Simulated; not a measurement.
# Au7Sn2Rb4, r2SCAN: a self-consistent calculation at fixed positions

Program: an electronic-structure code (development build), plane waves with its own PAW datasets. The cell is a known structure type with other elements put in, then strained and with its atoms displaced. It was generated, and needn't be a real material.

## Input

Lengths are in Å, energies in eV and positions fractional. Keys for the starting density, mixing and convergence are left out.

```yaml
crystal:
  lattice:
    - [6.676444, 0.014655, 0.152879]
    - [-3.325531, 5.922072, -0.138266]
    - [-3.116326, 1.867491, 9.515958]
  atoms:
    - { symbol: Au, position: [0.804464, 0.214465, 0.754087] }
    - { symbol: Au, position: [0.800229, 0.841463, 0.781126] }
    - { symbol: Au, position: [0.218704, 0.19386, 0.734863] }
    - { symbol: Au, position: [0.240504, 0.809436, 0.214777] }
    - { symbol: Au, position: [0.791346, 0.77066, 0.230611] }
    - { symbol: Au, position: [0.243859, 0.235056, 0.247243] }
    - { symbol: Au, position: [0.970204, 0.982105, 0.999025] }
    - { symbol: Sn, position: [0.509793, 0.532473, 0.366677] }
    - { symbol: Sn, position: [0.575439, 0.506476, 0.65587] }
    - { symbol: Rb, position: [0.184148, 0.832108, 0.551822] }
    - { symbol: Rb, position: [0.823231, 0.223545, 0.418332] }
    - { symbol: Rb, position: [0.311857, 0.649803, 0.924969] }
    - { symbol: Rb, position: [0.683252, 0.337826, 0.040377] }
kpoints:
  mp_grid: { grid: [3, 3, 2], shift: [0.5, 0.5, 0.5] }
magnetization:
  spin_polarized: false
scf:
  occupations: { method: fermi_dirac, width: 0.0353 }
  lower_state_search: "off"
hamiltonian:
  pseudopotentials: { kind: paw }
  xc: r2scan
basis:
  ecutwfc: 500
```

## Result

- Free energy: -117335.6503 eV per cell, -9025.8193 eV per atom (its zero depends on the PAW datasets)
- Energy extrapolated to zero smearing: -117335.6344 eV per cell
- Valence electrons: 197
- k-points at the start of the run: 9
- Spin: not polarised

Electrons near each atom are the smooth valence density's integral over a sphere (radii in Å: Au 1.40, Sn 1.40, Rb 1.40). The spheres may overlap, only waves up to 11 Å⁻¹ are summed, and the values aren't ionic charges.

| Atom | Electrons |
|---|---|
| Au 1 | 17.95 |
| Au 2 | 18.21 |
| Au 3 | 17.96 |
| Au 4 | 17.77 |
| Au 5 | 18.06 |
| Au 6 | 17.98 |
| Au 7 | 18.00 |
| Sn 8 | 12.74 |
| Sn 9 | 12.48 |
| Rb 10 | 7.47 |
| Rb 11 | 7.47 |
| Rb 12 | 7.46 |
| Rb 13 | 7.47 |

Long-wave Fourier components of the smooth valence density, as its integral over the cell times exp(-iG·r), in electrons:

| h k l | d, Å | Re | Im |
|---|---|---|---|
| 0 0 1 | 9.604 | 11.0 | 1.65 |
| 0 1 0 | 5.831 | 18.0 | 1.22 |
| 1 0 0 | 5.744 | 14.1 | 7.00 |
| 1 -1 -1 | 5.633 | 19.8 | 2.89 |
| 1 -1 0 | 5.477 | 57.2 | -2.80 |
| 0 1 1 | 5.442 | 46.7 | 15.2 |
| 1 0 -1 | 5.347 | 46.5 | -3.33 |
| 0 0 2 | 4.802 | -62.6 | -2.65 |
| 0 1 -1 | 4.626 | -2.57 | 1.24 |
| 1 0 1 | 4.597 | -4.66 | 9.95 |
| 1 -1 -2 | 4.412 | -8.78 | -4.19 |
| 1 -1 1 | 4.195 | -9.37 | 4.09 |
| 0 1 2 | 4.089 | -3.57 | 2.25 |
| 1 0 -2 | 4.038 | 10.9 | 3.65 |

This state isn't known to be the ground state.
